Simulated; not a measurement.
# Cr2O2Br2, r2SCAN +U: a self-consistent calculation at fixed positions

Program: an electronic-structure code (development build), plane waves with its own PAW datasets. The cell is strained, with displaced atoms. It was generated, and needn't be a real material.

## Input

Lengths are in Å, energies in eV and positions fractional. Keys for the starting density, mixing and convergence are left out.

```yaml
crystal:
  lattice:
    - [3.964424, 0.028974, -0.14491]
    - [0.024242, 3.273408, 0.022477]
    - [-0.313603, 0.058139, 8.27276]
  atoms:
    - { symbol: Cr, position: [0.225752, 0.25809, 0.094474] }
    - { symbol: Cr, position: [0.737428, 0.755208, 0.894734] }
    - { symbol: O, position: [0.27034, 0.730635, 0.954242] }
    - { symbol: O, position: [0.764888, 0.21367, 0.035805] }
    - { symbol: Br, position: [0.251725, 0.736434, 0.330177] }
    - { symbol: Br, position: [0.771801, 0.226998, 0.688218] }
kpoints:
  mp_grid: { grid: [5, 6, 2], shift: [0.0, 0.5, 0.0] }
magnetization:
  spin_polarized: true
scf:
  occupations: { method: fermi_dirac }
hamiltonian:
  pseudopotentials: { kind: paw }
  xc: r2scan
  hubbard:
    projectors: atomic
    sites:
      - { species: Cr, l: d, u_eff: 1.57 }
      - { species: O, l: p, u_eff: 2.73 }
basis:
  ecutwfc: 500
```

## Result

- Free energy: -13489.6480 eV per cell, -2248.2747 eV per atom (its zero depends on the PAW datasets)
- Energy extrapolated to zero smearing: -13489.6479 eV per cell
- Valence electrons: 54
- k-points at the start of the run: 30
- Spin: collinear
- Total spin moment of the cell: about 6.0 μB

Electrons near each atom are the smooth valence density's integral over a sphere (radii in Å: Cr 1.40, O 0.95, Br 1.40). The spheres may overlap, only waves up to 11 Å⁻¹ are summed, and the values aren't ionic charges. The spin moments are the program's own, from other spheres that don't overlap.

| Atom | Electrons | Spin moment, μB |
|---|---|---|
| Cr 1 | 13.65 | 2.40 |
| Cr 2 | 13.80 | 2.42 |
| O 3 | 5.81 | -0.02 |
| O 4 | 5.84 | 0.00 |
| Br 5 | 6.14 | -0.04 |
| Br 6 | 6.26 | -0.02 |

Long-wave Fourier components of the smooth valence density, as its integral over the cell times exp(-iG·r), in electrons:

| h k l | d, Å | Re | Im |
|---|---|---|---|
| 0 0 1 | 8.255 | 26.9 | 1.35 |
| 0 0 2 | 4.128 | 10.2 | 1.73 |
| 1 0 0 | 3.956 | 1.15 | 0.10 |
| 1 0 -1 | 3.676 | 16.8 | 1.34 |
| 1 0 1 | 3.468 | -15.3 | -0.98 |
| 0 1 0 | 3.273 | 0.54 | 0.12 |
| 0 1 1 | 3.058 | -7.60 | 0.03 |
| 0 1 -1 | 3.027 | 8.19 | -1.33 |
| 1 0 -2 | 2.969 | 8.71 | 1.42 |
| 1 0 2 | 2.755 | -8.75 | -3.84 |
| 0 0 3 | 2.752 | 5.37 | -0.79 |
| 0 1 2 | 2.583 | -22.7 | -1.29 |
| 0 1 -2 | 2.546 | 22.7 | -0.53 |
| 1 1 0 | 2.541 | -4.53 | -0.53 |

This state isn't known to be the ground state.
